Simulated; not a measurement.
# S4TiInCd, a composed functional: a self-consistent calculation at fixed positions

Program: an electronic-structure code (development build), plane waves with its own PAW datasets. The cell is a known structure type with other elements put in, at an estimated volume. It was generated, and needn't be a real material.

## Input

Lengths are in Å, energies in eV and positions fractional. Keys for the starting density, mixing and convergence are left out.

```yaml
crystal:
  lattice:
    - [3.84520405, 0.0, 0.0]
    - [-1.92260153, 3.33004483, 0.0]
    - [0.0, 0.0, 12.49813986]
  atoms:
    - { symbol: S, position: [0.0, 0.0, 0.342] }
    - { symbol: S, position: [0.3333, 0.6667, 0.102] }
    - { symbol: Ti, position: [0.3333, 0.6667, 0.286] }
    - { symbol: In, position: [0.3333, 0.6667, 0.804] }
    - { symbol: Cd, position: [0.0, 0.0, 0.537] }
    - { symbol: S, position: [0.6667, 0.3333, 0.923] }
    - { symbol: S, position: [0.3333, 0.6667, 0.611] }
kpoints:
  mp_grid: { grid: [5, 5, 2], shift: [0.0, 0.0, 0.5] }
magnetization:
  spin_polarized: false
scf:
  occupations: { method: fermi_dirac, width: 0.0181 }
  lower_state_search: "off"
hamiltonian:
  pseudopotentials: { kind: paw }
  xc: { exchange: { b88: 0.53, pbe: 0.47 }, correlation: vwn5 }
basis:
  ecutwfc: 420
```

## Result

- Free energy: -20196.0964 eV per cell, -2885.1566 eV per atom (its zero depends on the PAW datasets)
- Energy extrapolated to zero smearing: -20196.0923 eV per cell
- Valence electrons: 69
- k-points at the start of the run: 15
- Spin: not polarised

Electrons near each atom are the smooth valence density's integral over a sphere (radii in Å: S 1.32, Ti 1.40, In 1.40, Cd 1.40). The spheres may overlap, only waves up to 11 Å⁻¹ are summed, and the values aren't ionic charges.

| Atom | Electrons |
|---|---|
| S 1 | 5.70 |
| S 2 | 5.16 |
| Ti 3 | 11.17 |
| In 4 | 11.45 |
| Cd 5 | 19.02 |
| S 6 | 5.16 |
| S 7 | 5.63 |

Long-wave Fourier components of the smooth valence density, as its integral over the cell times exp(-iG·r), in electrons:

| h k l | d, Å | Re | Im |
|---|---|---|---|
| 0 0 1 | 12.498 | -15.1 | 3.03 |
| 0 0 2 | 6.249 | 1.14 | 2.33 |
| 0 0 3 | 4.166 | -9.84 | 15.3 |
| 0 1 0 | 3.330 | 4.81 | 16.7 |
| 1 0 0 | 3.330 | 4.81 | -16.7 |
| 1 -1 0 | 3.330 | 4.80 | 16.7 |
| 0 1 1 | 3.218 | -16.1 | -1.50 |
| 0 1 -1 | 3.218 | -18.2 | -1.30 |
| 1 0 1 | 3.218 | -18.2 | 1.30 |
| 1 0 -1 | 3.218 | -16.1 | 1.50 |
| 1 -1 1 | 3.218 | -16.1 | -1.50 |
| 1 -1 -1 | 3.218 | -18.2 | -1.30 |
| 0 0 4 | 3.124 | 6.20 | -26.7 |
| 0 1 2 | 2.939 | 15.2 | -16.9 |

This state isn't known to be the ground state.
